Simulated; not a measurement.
# Si4Gd4, a composed functional +U: a self-consistent calculation at fixed positions

Program: an electronic-structure code (development build), plane waves with its own PAW datasets. The cell is a slab in vacuum. It was generated, and needn't be a real material.

## Input

Lengths are in Å, energies in eV and positions fractional. Keys for the starting density, mixing and convergence are left out.

```yaml
crystal:
  lattice:
    - [5.933326, 0.0, 0.0]
    - [0.209294, 4.207034, 0.0]
    - [0.0, 0.0, 21.220335]
  atoms:
    - { symbol: Si, position: [0.25735, 0.756935, 0.086089] }
    - { symbol: Si, position: [0.45941, 0.758994, 0.272512] }
    - { symbol: Si, position: [0.993486, 0.260651, 0.114008] }
    - { symbol: Si, position: [0.211237, 0.266172, 0.306757] }
    - { symbol: Gd, position: [0.758132, 0.765578, 0.028209], spin: 7.0 }
    - { symbol: Gd, position: [0.97808, 0.775038, 0.220887], spin: 7.0 }
    - { symbol: Gd, position: [0.471267, 0.2599, 0.166096], spin: 7.0 }
    - { symbol: Gd, position: [0.697072, 0.269654, 0.357154], spin: 7.0 }
kpoints:
  mp_grid: { grid: [3, 4, 1], shift: [0.0, 0.5, 0.0] }
magnetization:
  spin_polarized: true
scf:
  occupations: { method: fermi_dirac }
hamiltonian:
  pseudopotentials: { kind: paw }
  xc:
    exchange: { pbe: { weight: 1.0, kappa: 0.882, mu: 0.1197 } }
    correlation: pbe
  hubbard:
    projectors: all-electron-ortho-atomic
    sites: [{ species: Gd, l: f, u_eff: 6.8 }]
basis:
  ecutwfc: 420
```

## Result

- Free energy: -39320.8304 eV per cell, -4915.1038 eV per atom (its zero depends on the PAW datasets)
- Energy extrapolated to zero smearing: -39320.7055 eV per cell
- Valence electrons: 88
- k-points at the start of the run: 6
- Spin: collinear
- Total spin moment of the cell: about 31.3 μB

Electrons near each atom are the smooth valence density's integral over a sphere (radii in Å: Si 1.40, Gd 1.40). The spheres may overlap, only waves up to 11 Å⁻¹ are summed, and the values aren't ionic charges. The spin moments are the program's own, from other spheres that don't overlap.

| Atom | Electrons | Spin moment, μB |
|---|---|---|
| Si 1 | 3.08 | 0.00 |
| Si 2 | 3.15 | -0.02 |
| Si 3 | 3.13 | -0.02 |
| Si 4 | 3.06 | -0.01 |
| Gd 5 | 15.57 | 7.39 |
| Gd 6 | 15.63 | 7.20 |
| Gd 7 | 15.65 | 7.17 |
| Gd 8 | 15.58 | 7.33 |

Long-wave Fourier components of the smooth valence density, as its integral over the cell times exp(-iG·r), in electrons:

| h k l | d, Å | Re | Im |
|---|---|---|---|
| 0 0 1 | 21.220 | 23.0 | -62.0 |
| 0 0 2 | 10.610 | -16.3 | -13.7 |
| 0 0 3 | 7.073 | 6.07 | -3.01 |
| 1 0 0 | 5.926 | -3.38 | 22.1 |
| 1 0 1 | 5.708 | 9.91 | 5.74 |
| 1 0 -1 | 5.708 | -7.38 | 1.50 |
| 0 0 4 | 5.305 | -0.19 | -0.96 |
| 1 0 2 | 5.174 | -12.2 | 10.6 |
| 1 0 -2 | 5.174 | 7.69 | 11.4 |
| 1 0 3 | 4.543 | 11.4 | 32.1 |
| 1 0 -3 | 4.543 | -8.87 | 12.9 |
| 0 0 5 | 4.244 | 20.6 | 4.95 |
| 0 1 0 | 4.207 | 0.73 | -0.12 |
| 0 1 1 | 4.127 | -4.22 | 16.7 |

This state isn't known to be the ground state.
